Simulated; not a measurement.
# Ge2Te3K3, a composed functional: a self-consistent calculation at fixed positions

Program: an electronic-structure code (development build), plane waves with its own PAW datasets. The cell is a known structure type with other elements put in, then strained and with its atoms displaced. It was generated, and needn't be a real material.

## Input

Lengths are in Å, energies in eV and positions fractional. Keys for the starting density, mixing and convergence are left out.

```yaml
crystal:
  lattice:
    - [3.257049, 5.666151, 0.030872]
    - [-3.003659, 5.519856, 0.009951]
    - [-0.060165, -3.701295, 7.261434]
  atoms:
    - { symbol: Ge, position: [0.768371, 0.770421, 0.251013] }
    - { symbol: Ge, position: [0.305747, 0.232878, 0.772452] }
    - { symbol: Te, position: [0.485818, 0.500436, 0.993526] }
    - { symbol: Te, position: [0.029409, 0.468015, 0.995979] }
    - { symbol: Te, position: [0.481477, 0.00875, 0.967057] }
    - { symbol: K, position: [0.510701, 0.439052, 0.524334] }
    - { symbol: K, position: [0.067777, 0.119425, 0.263804] }
    - { symbol: K, position: [0.931442, 0.90287, 0.732208] }
kpoints:
  mp_grid: { grid: [4, 4, 3], shift: [0.5, 0.0, 0.0] }
magnetization:
  spin_polarized: false
scf:
  occupations: { method: fermi_dirac }
  lower_state_search: "off"
hamiltonian:
  pseudopotentials: { kind: paw }
  xc: { exchange: r2scan, correlation: pbesol }
basis:
  ecutwfc: 500
```

## Result

- Free energy: -34263.3068 eV per cell, -4282.9134 eV per atom (its zero depends on the PAW datasets)
- Energy extrapolated to zero smearing: -34263.2200 eV per cell
- Valence electrons: 103
- k-points at the start of the run: 24
- Spin: not polarised

Electrons near each atom are the smooth valence density's integral over a sphere (radii in Å: Ge 1.40, Te 1.40, K 1.40). The spheres may overlap, only waves up to 11 Å⁻¹ are summed, and the values aren't ionic charges.

| Atom | Electrons |
|---|---|
| Ge 1 | 12.84 |
| Ge 2 | 13.76 |
| Te 3 | 14.30 |
| Te 4 | 14.26 |
| Te 5 | 14.57 |
| K 6 | 7.83 |
| K 7 | 7.84 |
| K 8 | 7.85 |

Long-wave Fourier components of the smooth valence density, as its integral over the cell times exp(-iG·r), in electrons:

| h k l | d, Å | Re | Im |
|---|---|---|---|
| 0 0 1 | 7.275 | 35.3 | 4.91 |
| 1 0 0 | 5.408 | -10.2 | -3.98 |
| 1 1 -1 | 5.404 | -9.03 | -1.32 |
| 0 1 0 | 5.198 | -5.49 | -6.71 |
| 1 1 0 | 4.989 | -23.5 | 7.59 |
| 1 0 -1 | 4.942 | -25.5 | 2.28 |
| 0 1 -1 | 4.811 | -23.2 | -3.55 |
| 1 0 1 | 3.916 | 9.64 | -14.9 |
| 1 1 -2 | 3.890 | 8.59 | 6.45 |
| 0 1 1 | 3.818 | 7.90 | -1.20 |
| 0 0 2 | 3.637 | 4.78 | 6.95 |
| 1 1 1 | 3.452 | -27.2 | -2.02 |
| 1 0 -2 | 3.420 | -26.6 | -0.49 |
| 0 1 -2 | 3.387 | -30.2 | -8.73 |

This state isn't known to be the ground state.
